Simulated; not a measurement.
# Mg2S2O7, a composed functional: a self-consistent calculation at fixed positions

Program: an electronic-structure code (development build), plane waves with its own PAW datasets. The cell is a crystal's, with a point defect. It was generated, and needn't be a real material.

## Input

Lengths are in Å, energies in eV and positions fractional. Keys for the starting density, mixing and convergence are left out.

```yaml
crystal:
  lattice:
    - [2.630212, 3.9901, 0.031249]
    - [2.635369, -3.993488, -0.074632]
    - [0.054454, -0.087322, -6.380916]
  atoms:
    - { symbol: Mg, position: [0.004028, 0.00765, 0.00462] }
    - { symbol: Mg, position: [0.997356, 0.988343, 0.503893] }
    - { symbol: S, position: [0.34764, 0.637901, 0.751438] }
    - { symbol: S, position: [0.648358, 0.34838, 0.247674] }
    - { symbol: O, position: [0.238694, 0.761885, 0.933677] }
    - { symbol: O, position: [0.77519, 0.254113, 0.440707] }
    - { symbol: O, position: [0.746889, 0.249079, 0.056907] }
    - { symbol: O, position: [0.238438, 0.745946, 0.571961] }
    - { symbol: O, position: [0.314022, 0.236927, 0.254629] }
    - { symbol: O, position: [0.786194, 0.695656, 0.24199] }
    - { symbol: O, position: [0.224516, 0.309024, 0.753886] }
kpoints:
  mp_grid: { grid: [4, 4, 3], shift: [0.5, 0.5, 0.5] }
magnetization:
  spin_polarized: false
scf:
  occupations: { method: fermi_dirac }
  lower_state_search: "off"
hamiltonian:
  pseudopotentials: { kind: paw }
  xc: { exchange: r2scan, correlation: pbe }
basis:
  ecutwfc: 500
```

## Result

- Free energy: -9647.7250 eV per cell, -877.0659 eV per atom (its zero depends on the PAW datasets)
- Energy extrapolated to zero smearing: -9647.7250 eV per cell
- Valence electrons: 74
- k-points at the start of the run: 24
- Spin: not polarised

Electrons near each atom are the smooth valence density's integral over a sphere (radii in Å: Mg 1.40, S 1.32, O 0.95). The spheres may overlap, only waves up to 11 Å⁻¹ are summed, and the values aren't ionic charges.

| Atom | Electrons |
|---|---|
| Mg 1 | 9.38 |
| Mg 2 | 9.31 |
| S 3 | 9.25 |
| S 4 | 9.86 |
| O 5 | 5.99 |
| O 6 | 5.99 |
| O 7 | 6.02 |
| O 8 | 6.13 |
| O 9 | 6.03 |
| O 10 | 5.98 |
| O 11 | 6.08 |

Long-wave Fourier components of the smooth valence density, as its integral over the cell times exp(-iG·r), in electrons:

| h k l | d, Å | Re | Im |
|---|---|---|---|
| 0 0 1 | 6.378 | 0.52 | -4.85 |
| 0 1 0 | 4.397 | 8.49 | -4.97 |
| 1 0 0 | 4.393 | 13.1 | -5.23 |
| 1 -1 0 | 3.991 | 6.39 | -3.00 |
| 0 1 1 | 3.670 | -7.76 | -1.34 |
| 1 0 -1 | 3.619 | -18.3 | -1.45 |
| 1 0 1 | 3.616 | 16.8 | 1.37 |
| 0 1 -1 | 3.572 | 8.43 | 0.14 |
| 1 -1 -1 | 3.425 | 12.0 | 4.03 |
| 1 -1 1 | 3.343 | -11.6 | -5.07 |
| 0 0 2 | 3.189 | 8.43 | -0.86 |
| 1 1 0 | 2.632 | 21.0 | 1.43 |
| 0 1 2 | 2.618 | 19.1 | 2.90 |
| 1 0 -2 | 2.582 | 15.6 | 4.83 |

This state isn't known to be the ground state.
